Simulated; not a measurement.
# CrH3Eu, PBE: a self-consistent calculation at fixed positions

Program: an electronic-structure code (development build), plane waves with its own PAW datasets. The cell is a known structure type with other elements put in, at an estimated volume. It was generated, and needn't be a real material.

## Input

Lengths are in Å, energies in eV and positions fractional. Keys for the starting density, mixing and convergence are left out.

```yaml
crystal:
  lattice:
    - [3.75314423, 0.0, 0.0]
    - [0.0, 3.75314423, 0.0]
    - [0.0, 0.0, 3.75314423]
  atoms:
    - { symbol: Cr, position: [0.0, 0.0, 0.0] }
    - { symbol: H, position: [0.5, 0.0, 0.0] }
    - { symbol: H, position: [0.0, 0.5, 0.0] }
    - { symbol: H, position: [0.0, 0.0, 0.5] }
    - { symbol: Eu, position: [0.5, 0.5, 0.5] }
kpoints:
  mp_grid: { grid: [5, 5, 5], shift: [0.0, 0.0, 0.0] }
magnetization:
  spin_polarized: true
scf:
  occupations: { method: tetrahedron }
hamiltonian:
  pseudopotentials: { kind: paw }
  xc: pbe
basis:
  ecutwfc: 420
```

## Result

- Free energy: -12192.8445 eV per cell, -2438.5689 eV per atom (its zero depends on the PAW datasets)
- Valence electrons: 34
- k-points at the start of the run: 10
- Spin: collinear
- Total spin moment of the cell: about -3.7 μB

Electrons near each atom are the smooth valence density's integral over a sphere (radii in Å: Cr 1.40, H 0.66, Eu 1.40). The spheres may overlap, only waves up to 11 Å⁻¹ are summed, and the values aren't ionic charges. The spin moments are the program's own, from other spheres that don't overlap.

| Atom | Electrons | Spin moment, μB |
|---|---|---|
| Cr 1 | 13.44 | 2.34 |
| H 2 | 0.67 | 0.01 |
| H 3 | 0.67 | 0.01 |
| H 4 | 0.67 | 0.01 |
| Eu 5 | 14.85 | -6.60 |

Long-wave Fourier components of the smooth valence density, as its integral over the cell times exp(-iG·r), in electrons:

| h k l | d, Å | Re | Im |
|---|---|---|---|
| 0 0 1 | 3.753 | -0.04 | 0.00 |
| 0 1 0 | 3.753 | -0.04 | 0.00 |
| 1 0 0 | 3.753 | -0.04 | 0.00 |
| 0 1 1 | 2.654 | 16.6 | 0.00 |
| 0 1 -1 | 2.654 | 16.6 | 0.00 |
| 1 0 1 | 2.654 | 16.6 | 0.00 |
| 1 0 -1 | 2.654 | 16.6 | 0.00 |
| 1 1 0 | 2.654 | 16.6 | 0.00 |
| 1 -1 0 | 2.654 | 16.6 | 0.00 |
| 1 1 1 | 2.167 | -1.06 | 0.00 |
| 1 1 -1 | 2.167 | -1.06 | 0.00 |
| 1 -1 1 | 2.167 | -1.06 | 0.00 |
| 1 -1 -1 | 2.167 | -1.06 | 0.00 |
| 0 0 2 | 1.877 | 12.8 | 0.00 |

This state isn't known to be the ground state.
